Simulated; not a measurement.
# Ca2H2I3Bi2O4Lu, PBE: a self-consistent calculation at fixed positions

Program: an electronic-structure code (development build), plane waves with its own PAW datasets. The cell is a stack of two films. It was generated, and needn't be a real material.

## Input

Lengths are in Å, energies in eV and positions fractional. Keys for the starting density, mixing and convergence are left out.

```yaml
crystal:
  lattice:
    - [3.980641, -0.009007, -0.017989]
    - [-0.020964, 9.163744, 0.230674]
    - [-0.037182, 0.204857, 8.318831]
  atoms:
    - { symbol: Ca, position: [0.207805, 0.670479, 0.118245] }
    - { symbol: Ca, position: [0.716074, 0.35625, 0.369753] }
    - { symbol: H, position: [0.695296, 0.536433, 0.1324] }
    - { symbol: H, position: [0.178435, 0.52343, 0.388786] }
    - { symbol: I, position: [0.233718, 0.186437, 0.142402] }
    - { symbol: I, position: [0.752165, 0.852399, 0.384109] }
    - { symbol: Bi, position: [0.825063, 0.110629, 0.618647] }
    - { symbol: Bi, position: [0.787374, 0.600557, 0.615615] }
    - { symbol: I, position: [0.309031, 0.340661, 0.887846] }
    - { symbol: O, position: [0.839154, 0.019051, 0.850769] }
    - { symbol: O, position: [0.296557, 0.001334, 0.622103] }
    - { symbol: O, position: [0.832586, 0.718538, 0.859613] }
    - { symbol: O, position: [0.289013, 0.710725, 0.616885] }
    - { symbol: Lu, position: [0.284061, 0.854336, 0.846178] }
kpoints:
  mp_grid: { grid: [5, 2, 2], shift: [0.5, 0.5, 0.5] }
magnetization:
  spin_polarized: false
scf:
  occupations: { method: fermi_dirac }
  lower_state_search: "off"
hamiltonian:
  pseudopotentials: { kind: paw }
  xc: pbe
basis:
  ecutwfc: 420
```

## Result

- Free energy: -68000.4564 eV per cell, -4857.1755 eV per atom (its zero depends on the PAW datasets)
- Energy extrapolated to zero smearing: -68000.4206 eV per cell
- Valence electrons: 152
- k-points at the start of the run: 10
- Spin: not polarised

Electrons near each atom are the smooth valence density's integral over a sphere (radii in Å: Ca 1.40, H 0.66, I 1.40, Bi 1.40, O 0.95, Lu 1.40). The spheres may overlap, only waves up to 11 Å⁻¹ are summed, and the values aren't ionic charges.

| Atom | Electrons |
|---|---|
| Ca 1 | 8.38 |
| Ca 2 | 8.43 |
| H 3 | 0.63 |
| H 4 | 0.60 |
| I 5 | 15.22 |
| I 6 | 15.12 |
| Bi 7 | 12.87 |
| Bi 8 | 12.72 |
| I 9 | 15.19 |
| O 10 | 5.62 |
| O 11 | 5.65 |
| O 12 | 5.60 |
| O 13 | 5.62 |
| Lu 14 | 22.94 |

Long-wave Fourier components of the smooth valence density, as its integral over the cell times exp(-iG·r), in electrons:

| h k l | d, Å | Re | Im |
|---|---|---|---|
| 0 1 0 | 9.155 | 18.1 | 14.6 |
| 0 0 1 | 8.311 | 2.33 | 28.0 |
| 0 1 1 | 6.312 | -16.4 | 2.31 |
| 0 1 -1 | 6.007 | 14.9 | -17.4 |
| 0 2 0 | 4.578 | -21.5 | 8.40 |
| 0 0 2 | 4.155 | -6.17 | 10.9 |
| 0 2 1 | 4.097 | -19.7 | 18.6 |
| 1 0 0 | 3.981 | 2.71 | -12.8 |
| 0 2 -1 | 3.928 | -10.8 | 2.09 |
| 0 1 2 | 3.857 | -21.0 | 3.97 |
| 0 1 -2 | 3.715 | 6.60 | -9.52 |
| 1 -1 0 | 3.656 | 6.27 | -6.61 |
| 1 1 0 | 3.645 | -0.53 | -3.60 |
| 1 0 -1 | 3.602 | -12.5 | -41.8 |

This state isn't known to be the ground state.
